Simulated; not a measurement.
# Se8Ni4S, a composed functional: a self-consistent calculation at fixed positions

Program: an electronic-structure code (development build), plane waves with its own PAW datasets. The cell is a crystal's, with a point defect. It was generated, and needn't be a real material.

## Input

Lengths are in Å, energies in eV and positions fractional. Keys for the starting density, mixing and convergence are left out.

```yaml
crystal:
  lattice:
    - [5.836933, -0.017917, -0.078716]
    - [-0.017917, 5.843369, -0.05092]
    - [-0.078716, -0.05092, 5.757397]
  atoms:
    - { symbol: Se, position: [0.598666, 0.600149, 0.629433] }
    - { symbol: Se, position: [0.384683, 0.392114, 0.12615] }
    - { symbol: Se, position: [0.883003, 0.618005, 0.11726] }
    - { symbol: Se, position: [0.112329, 0.383695, 0.625956] }
    - { symbol: Se, position: [0.376948, 0.637282, 0.37958] }
    - { symbol: Se, position: [0.602304, 0.348435, 0.875082] }
    - { symbol: Se, position: [0.123495, 0.65273, 0.866122] }
    - { symbol: Se, position: [0.879834, 0.351433, 0.396139] }
    - { symbol: Ni, position: [0.026493, 0.240444, 0.995113] }
    - { symbol: Ni, position: [0.000142, 0.740024, 0.489783] }
    - { symbol: Ni, position: [0.516482, 0.250197, 0.511837] }
    - { symbol: Ni, position: [0.508435, 0.728805, 0.019268] }
    - { symbol: S, position: [0.701182, 0.025082, 0.199119] }
kpoints:
  mp_grid: { grid: [3, 3, 3], shift: [0.0, 0.0, 0.5] }
magnetization:
  spin_polarized: false
scf:
  occupations: { method: fermi_dirac, width: 0.1328 }
  lower_state_search: "off"
hamiltonian:
  pseudopotentials: { kind: paw }
  xc:
    exchange: { pbe: { weight: 1.0, kappa: 0.859, mu: 0.2498 } }
    correlation: { pbe: { weight: 1.0, beta: 0.0853 } }
basis:
  ecutwfc: 420
```

## Result

- Free energy: -68119.7303 eV per cell, -5239.9793 eV per atom (its zero depends on the PAW datasets)
- Energy extrapolated to zero smearing: -68119.5461 eV per cell
- Valence electrons: 206
- k-points at the start of the run: 14
- Spin: not polarised

Electrons near each atom are the smooth valence density's integral over a sphere (radii in Å: Se 1.40, Ni 1.38, S 1.32). The spheres may overlap, only waves up to 11 Å⁻¹ are summed, and the values aren't ionic charges.

| Atom | Electrons |
|---|---|
| Se 1 | 16.57 |
| Se 2 | 16.55 |
| Se 3 | 15.99 |
| Se 4 | 16.60 |
| Se 5 | 16.52 |
| Se 6 | 16.40 |
| Se 7 | 16.11 |
| Se 8 | 16.42 |
| Ni 9 | 17.81 |
| Ni 10 | 18.01 |
| Ni 11 | 18.27 |
| Ni 12 | 18.42 |
| S 13 | 5.48 |

Long-wave Fourier components of the smooth valence density, as its integral over the cell times exp(-iG·r), in electrons:

| h k l | d, Å | Re | Im |
|---|---|---|---|
| 0 1 0 | 5.843 | -74.9 | -1.90 |
| 1 0 0 | 5.835 | -3.47 | 1.96 |
| 0 0 1 | 5.755 | 0.11 | -2.85 |
| 1 0 -1 | 4.154 | -6.09 | -3.37 |
| 1 -1 0 | 4.142 | -1.68 | 3.50 |
| 0 1 -1 | 4.137 | -1.70 | 6.39 |
| 1 1 0 | 4.115 | 8.75 | 6.73 |
| 0 1 1 | 4.064 | 7.41 | -2.58 |
| 1 0 1 | 4.043 | 2.34 | -0.76 |
| 1 1 -1 | 3.399 | -2.35 | -22.0 |
| 1 -1 -1 | 3.373 | 2.64 | 21.8 |
| 1 -1 1 | 3.351 | 17.4 | 21.0 |
| 1 1 1 | 3.299 | -4.04 | -18.5 |
| 0 2 0 | 2.921 | -55.0 | -7.56 |

This state isn't known to be the ground state.
